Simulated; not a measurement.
# Ru4Er2, a composed functional: a self-consistent calculation at fixed positions

Program: an electronic-structure code (development build), plane waves with its own PAW datasets. The cell is a known structure type with other elements put in, then strained and with its atoms displaced. It was generated, and needn't be a real material.

## Input

Lengths are in Å, energies in eV and positions fractional. Keys for the starting density, mixing and convergence are left out.

```yaml
crystal:
  lattice:
    - [0.153738, 3.849342, 3.787421]
    - [3.791723, 0.212073, 3.729086]
    - [3.921883, 3.921167, 0.081913]
  atoms:
    - { symbol: Ru, position: [0.613618, 0.629656, 0.627177] }
    - { symbol: Ru, position: [0.122814, 0.617325, 0.626993] }
    - { symbol: Ru, position: [0.623168, 0.647363, 0.099591] }
    - { symbol: Ru, position: [0.6319, 0.126619, 0.623989] }
    - { symbol: Er, position: [0.025186, 0.982747, 0.010366] }
    - { symbol: Er, position: [0.260117, 0.23447, 0.248881] }
kpoints:
  mp_grid: { grid: [4, 4, 4], shift: [0.0, 0.0, 0.5] }
magnetization:
  spin_polarized: false
scf:
  occupations: { method: fermi_dirac }
  lower_state_search: "off"
hamiltonian:
  pseudopotentials: { kind: paw }
  xc: { exchange: rpw86, correlation: vwn5 }
basis:
  ecutwfc: 420
```

## Result

- Free energy: -48351.0243 eV per cell, -8058.5040 eV per atom (its zero depends on the PAW datasets)
- Energy extrapolated to zero smearing: -48350.4548 eV per cell
- Valence electrons: 108
- k-points at the start of the run: 32
- Spin: not polarised

Electrons near each atom are the smooth valence density's integral over a sphere (radii in Å: Ru 1.40, Er 1.40). The spheres may overlap, only waves up to 11 Å⁻¹ are summed, and the values aren't ionic charges.

| Atom | Electrons |
|---|---|
| Ru 1 | 15.27 |
| Ru 2 | 15.33 |
| Ru 3 | 15.34 |
| Ru 4 | 15.36 |
| Er 5 | 20.19 |
| Er 6 | 20.18 |

Long-wave Fourier components of the smooth valence density, as its integral over the cell times exp(-iG·r), in electrons:

| h k l | d, Å | Re | Im |
|---|---|---|---|
| 1 1 1 | 4.510 | -0.82 | -2.13 |
| 0 0 1 | 4.380 | 1.56 | 0.53 |
| 1 0 0 | 4.274 | -1.51 | -3.03 |
| 0 1 0 | 4.185 | 2.71 | 2.79 |
| 0 1 1 | 3.772 | -0.18 | -1.02 |
| 1 0 1 | 3.769 | -2.13 | -2.88 |
| 1 1 0 | 3.715 | -1.09 | -1.38 |
| 1 1 2 | 2.772 | 27.4 | -3.72 |
| 2 1 1 | 2.696 | 26.4 | -5.81 |
| 1 2 1 | 2.652 | 26.4 | 2.14 |
| 1 0 -1 | 2.641 | 26.4 | -0.81 |
| 0 1 -1 | 2.598 | 26.2 | 6.48 |
| 1 -1 0 | 2.572 | 25.1 | -2.88 |
| 2 1 2 | 2.344 | 23.8 | -24.2 |

This state isn't known to be the ground state.
